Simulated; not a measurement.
# Co2Pd4O6, PBE +U: a self-consistent calculation at fixed positions

Program: an electronic-structure code (development build), plane waves with its own PAW datasets. The cell is a known structure type with other elements put in, then strained and with its atoms displaced. It was generated, and needn't be a real material.

## Input

Lengths are in Å, energies in eV and positions fractional. Keys for the starting density, mixing and convergence are left out.

```yaml
crystal:
  lattice:
    - [9.584748, -0.02312, -0.07176]
    - [-0.009781, 4.063374, -0.029287]
    - [-0.024392, -0.023532, 3.211707]
  atoms:
    - { symbol: Co, position: [0.244033, 0.239293, 0.333604], spin: 3.0 }
    - { symbol: Co, position: [0.748504, 0.759695, 0.654499], spin: -3.0 }
    - { symbol: Pd, position: [0.081783, 0.745661, 0.81658], spin: 1.0 }
    - { symbol: Pd, position: [0.41595, 0.747416, 0.796173], spin: -1.0 }
    - { symbol: Pd, position: [0.579366, 0.249133, 0.21089], spin: 1.0 }
    - { symbol: Pd, position: [0.918065, 0.256534, 0.20337], spin: -1.0 }
    - { symbol: O, position: [0.249535, 0.765568, 0.441142] }
    - { symbol: O, position: [0.746626, 0.250233, 0.572794] }
    - { symbol: O, position: [0.090837, 0.246598, 0.855897] }
    - { symbol: O, position: [0.408442, 0.249739, 0.865742] }
    - { symbol: O, position: [0.589816, 0.747716, 0.125369] }
    - { symbol: O, position: [0.907623, 0.757292, 0.146202] }
kpoints:
  mp_grid: { grid: [2, 5, 6], shift: [0.0, 0.0, 0.5] }
magnetization:
  spin_polarized: true
scf:
  occupations: { method: gaussian, width: 0.0109 }
hamiltonian:
  pseudopotentials: { kind: paw }
  xc: pbe
  hubbard:
    projectors: all-electron-ortho-atomic
    sites: [{ species: Co, l: d, u_eff: 5.72 }]
basis:
  ecutwfc: 420
```

## Result

- Free energy: -41532.6203 eV per cell, -3461.0517 eV per atom (its zero depends on the PAW datasets)
- Energy extrapolated to zero smearing: -41532.6203 eV per cell
- Valence electrons: 142
- k-points at the start of the run: 30
- Spin: collinear
- Total spin moment of the cell: about 0.0 μB

Electrons near each atom are the smooth valence density's integral over a sphere (radii in Å: Co 1.39, Pd 1.40, O 0.95). The spheres may overlap, only waves up to 11 Å⁻¹ are summed, and the values aren't ionic charges. The spin moments are the program's own, from other spheres that don't overlap.

| Atom | Electrons | Spin moment, μB |
|---|---|---|
| Co 1 | 16.38 | 2.53 |
| Co 2 | 16.35 | -2.56 |
| Pd 3 | 17.71 | 0.03 |
| Pd 4 | 17.82 | 0.02 |
| Pd 5 | 17.77 | -0.02 |
| Pd 6 | 17.66 | -0.02 |
| O 7 | 5.73 | 0.05 |
| O 8 | 5.72 | -0.05 |
| O 9 | 5.73 | 0.05 |
| O 10 | 5.72 | 0.04 |
| O 11 | 5.73 | -0.05 |
| O 12 | 5.72 | -0.04 |

Long-wave Fourier components of the smooth valence density, as its integral over the cell times exp(-iG·r), in electrons:

| h k l | d, Å | Re | Im |
|---|---|---|---|
| 1 0 0 | 9.584 | 0.30 | -0.42 |
| 2 0 0 | 4.792 | -0.41 | -1.07 |
| 0 1 0 | 4.063 | 1.46 | -0.02 |
| 1 -1 0 | 3.748 | 1.39 | -0.13 |
| 1 1 0 | 3.734 | -2.03 | -0.88 |
| 0 0 1 | 3.211 | 4.65 | -0.68 |
| 3 0 0 | 3.195 | -1.05 | -0.10 |
| 2 -1 0 | 3.107 | -1.56 | 0.31 |
| 2 1 0 | 3.091 | -3.32 | -0.86 |
| 1 0 -1 | 3.059 | -3.31 | -0.73 |
| 1 0 1 | 3.031 | 5.28 | -2.40 |
| 2 0 -1 | 2.687 | 31.1 | 0.63 |
| 2 0 1 | 2.649 | 29.8 | -0.60 |
| 0 1 -1 | 2.537 | 40.8 | 1.20 |

This state isn't known to be the ground state.
